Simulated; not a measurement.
# Li2Zn2P2, a composed functional: a self-consistent calculation at fixed positions

Program: an electronic-structure code (development build), plane waves with its own PAW datasets. The cell is strained, with displaced atoms. It was generated, and needn't be a real material.

## Input

Lengths are in Å, energies in eV and positions fractional. Keys for the starting density, mixing and convergence are left out.

```yaml
crystal:
  lattice:
    - [-2.775638, 5.455602, 2.803414]
    - [2.804426, 0.031694, 2.768815]
    - [2.87738, 2.799303, -0.041261]
  atoms:
    - { symbol: Li, position: [0.389825, 0.131991, 0.710425] }
    - { symbol: Li, position: [0.884632, 0.631392, 0.760809] }
    - { symbol: Zn, position: [0.169612, 0.347787, 0.211973] }
    - { symbol: Zn, position: [0.616094, 0.851058, 0.23136] }
    - { symbol: P, position: [0.02188, 0.013187, 0.943528] }
    - { symbol: P, position: [0.512386, 0.525735, 0.020631] }
kpoints:
  mp_grid: { grid: [3, 5, 6], shift: [0.5, 0.0, 0.5] }
magnetization:
  spin_polarized: false
scf:
  occupations: { method: fermi_dirac, width: 0.0122 }
  lower_state_search: "off"
hamiltonian:
  pseudopotentials: { kind: paw }
  xc: { exchange: b88, correlation: pbe }
basis:
  ecutwfc: 420
```

## Result

- Free energy: -8586.2708 eV per cell, -1431.0451 eV per atom (its zero depends on the PAW datasets)
- Energy extrapolated to zero smearing: -8586.2708 eV per cell
- Valence electrons: 40
- k-points at the start of the run: 45
- Spin: not polarised

Electrons near each atom are the smooth valence density's integral over a sphere (radii in Å: Li 1.40, Zn 1.40, P 1.39). The spheres may overlap, only waves up to 11 Å⁻¹ are summed, and the values aren't ionic charges.

| Atom | Electrons |
|---|---|
| Li 1 | 3.33 |
| Li 2 | 3.11 |
| Zn 3 | 11.56 |
| Zn 4 | 11.59 |
| P 5 | 4.70 |
| P 6 | 5.06 |

Long-wave Fourier components of the smooth valence density, as the integral over the cell of the density times exp(-iG·r), in electrons:

| h k l | d, Å | Re | Im |
|---|---|---|---|
| 1 0 0 | 6.412 | -2.87 | -2.48 |
| 0 1 1 | 3.411 | -1.02 | 0.66 |
| 1 0 1 | 3.377 | -1.05 | 2.68 |
| 0 1 0 | 3.352 | 0.14 | 0.05 |
| 0 0 1 | 3.293 | 7.09 | -13.0 |
| 1 1 1 | 3.229 | 0.13 | 12.6 |
| 2 0 0 | 3.206 | 1.05 | -13.1 |
| 1 -1 0 | 3.181 | 8.61 | 12.7 |
| 1 -1 -1 | 2.832 | -14.7 | 7.08 |
| 1 1 0 | 2.798 | -16.5 | -1.09 |
| 2 0 1 | 2.755 | -16.0 | 0.62 |
| 1 0 -1 | 2.622 | 2.01 | -3.47 |
| 2 1 1 | 2.544 | 2.86 | -2.22 |
| 2 -1 0 | 2.521 | 2.02 | -4.94 |

This state isn't known to be the ground state.
